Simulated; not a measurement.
# Fe2N4C2, a composed functional: a self-consistent calculation at fixed positions

Program: an electronic-structure code (development build), plane waves with its own PAW datasets. The cell matches entry 7054164 of the Crystallography Open Database, at 1.014 times its volume per atom.

## Input

Lengths are in Å, energies in eV and positions fractional. Keys for the starting density, mixing and convergence are left out.

```yaml
crystal:
  lattice:
    - [1.642118, 2.844231, 0.0]
    - [-1.642118, 2.844231, 0.0]
    - [0.0, 0.0, 9.444904]
  atoms:
    - { symbol: Fe, position: [0.0, 0.0, 0.5] }
    - { symbol: Fe, position: [0.0, 0.0, 0.0] }
    - { symbol: "N", position: [0.6667, 0.6666, 0.3795] }
    - { symbol: "N", position: [0.3334, 0.3333, 0.8795] }
    - { symbol: "N", position: [0.6667, 0.6666, 0.1205] }
    - { symbol: "N", position: [0.3333, 0.3333, 0.6205] }
    - { symbol: C, position: [0.6667, 0.6666, 0.25] }
    - { symbol: C, position: [0.3334, 0.3333, 0.75] }
kpoints:
  mp_grid: { grid: [6, 6, 2], shift: [0.0, 0.0, 0.0] }
magnetization:
  spin_polarized: false
scf:
  occupations: { method: fermi_dirac }
  lower_state_search: "off"
hamiltonian:
  pseudopotentials: { kind: paw }
  xc: { exchange: { pbe: 0.81, b88: 0.19 }, correlation: vwn5 }
basis:
  ecutwfc: 420
```

## Result

- Free energy: -11092.5427 eV per cell, -1386.5678 eV per atom (its zero depends on the PAW datasets)
- Energy extrapolated to zero smearing: -11092.3969 eV per cell
- Valence electrons: 60
- k-points at the start of the run: 40
- Spin: not polarised

Electrons near each atom are the smooth valence density's integral over a sphere (radii in Å: Fe 1.40, N 1.02, C 1.06). The spheres may overlap, only waves up to 11 Å⁻¹ are summed, and the values aren't ionic charges.

| Atom | Electrons |
|---|---|
| Fe 1 | 15.41 |
| Fe 2 | 15.41 |
| N 3 | 5.35 |
| N 4 | 5.35 |
| N 5 | 5.35 |
| N 6 | 5.35 |
| C 7 | 5.28 |
| C 8 | 5.28 |

Long-wave Fourier components of the smooth valence density, as the integral over the cell of the density times exp(-iG·r), in electrons:

| h k l | d, Å | Re | Im |
|---|---|---|---|
| 0 0 2 | 4.723 | 22.4 | 0.00 |
| 0 1 0 | 2.844 | 13.6 | 0.00 |
| 1 0 0 | 2.844 | 13.6 | 0.00 |
| 1 1 0 | 2.844 | 13.6 | 0.00 |
| 0 1 1 | 2.723 | 10.8 | 0.00 |
| 0 1 -1 | 2.723 | -10.8 | 0.00 |
| 1 0 1 | 2.723 | 10.8 | 0.00 |
| 1 0 -1 | 2.723 | -10.8 | 0.00 |
| 1 1 1 | 2.723 | -10.8 | 0.00 |
| 1 1 -1 | 2.723 | 10.8 | 0.00 |
| 0 1 2 | 2.437 | 21.4 | 0.00 |
| 0 1 -2 | 2.437 | 21.4 | 0.00 |
| 1 0 2 | 2.437 | 21.4 | 0.00 |
| 1 0 -2 | 2.437 | 21.4 | 0.00 |

This state isn't known to be the ground state. Spin polarisation was switched off, and a magnetic state may lie much lower.
